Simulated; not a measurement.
# Rh2O4, PBE +U: a self-consistent calculation at fixed positions

Program: an electronic-structure code (development build), plane waves with its own PAW datasets. The cell is a known structure type with other elements put in, at an estimated volume. It was generated, and needn't be a real material.

## Input

Lengths are in Å, energies in eV and positions fractional. Keys for the starting density, mixing and convergence are left out.

```yaml
crystal:
  lattice:
    - [4.54748202, 0.0, 0.0]
    - [0.0, 4.54748202, 0.0]
    - [0.0, 0.0, 2.98929493]
  atoms:
    - { symbol: Rh, position: [0.0, 0.0, 0.0], spin: 2.13 }
    - { symbol: Rh, position: [0.5, 0.5, 0.5], spin: 2.13 }
    - { symbol: O, position: [0.304, 0.304, 0.0], spin: 2.13 }
    - { symbol: O, position: [0.696, 0.696, 0.0], spin: 2.13 }
    - { symbol: O, position: [0.804, 0.196, 0.5], spin: 2.13 }
    - { symbol: O, position: [0.196, 0.804, 0.5], spin: 2.13 }
kpoints:
  mp_grid: { grid: [4, 4, 6], shift: [0.0, 0.0, 0.0] }
magnetization:
  spin_polarized: true
scf:
  occupations: { method: gaussian, width: 0.0137 }
  lower_state_search: "off"
hamiltonian:
  pseudopotentials: { kind: paw }
  xc: pbe
  hubbard:
    projectors: all-electron-ortho-atomic
    sites: [{ species: Rh, l: d, u_eff: 1.69 }]
basis:
  ecutwfc: 420
```

## Result

- Free energy: -15067.7489 eV per cell, -2511.2915 eV per atom (its zero depends on the PAW datasets)
- Valence electrons: 58
- Spin: collinear
- Total spin moment of the cell: about 0.8 μB

Electrons near each atom are the smooth valence density's integral over a sphere (radii in Å: Rh 1.40, O 0.95). The spheres may overlap, only waves up to 11 Å⁻¹ are summed, and the values aren't ionic charges. The spin moments are the program's own, from other spheres that don't overlap.

| Atom | Electrons | Spin moment, μB |
|---|---|---|
| Rh 1 | 17.09 | 0.17 |
| Rh 2 | 17.09 | 0.17 |
| O 3 | 5.72 | 0.10 |
| O 4 | 5.72 | 0.10 |
| O 5 | 5.72 | 0.10 |
| O 6 | 5.72 | 0.10 |

Long-wave Fourier components of the smooth valence density, as its integral over the cell times exp(-iG·r), in electrons:

| h k l | d, Å | Re | Im |
|---|---|---|---|
| 1 1 0 | 3.216 | 24.1 | 0.00 |
| 1 -1 0 | 3.216 | 24.1 | 0.00 |
| 0 1 1 | 2.498 | 12.6 | 0.00 |
| 0 1 -1 | 2.498 | 12.6 | 0.00 |
| 1 0 1 | 2.498 | 12.6 | 0.00 |
| 1 0 -1 | 2.498 | 12.6 | 0.00 |
| 0 2 0 | 2.274 | 5.14 | 0.00 |
| 2 0 0 | 2.274 | 5.14 | 0.00 |
| 1 1 1 | 2.189 | -11.9 | 0.00 |
| 1 1 -1 | 2.189 | -11.9 | 0.00 |
| 1 -1 1 | 2.189 | 11.9 | 0.00 |
| 1 -1 -1 | 2.189 | 11.9 | 0.00 |
| 1 2 0 | 2.034 | 7.29 | 0.00 |
| 1 -2 0 | 2.034 | -7.29 | 0.00 |

This state isn't known to be the ground state.
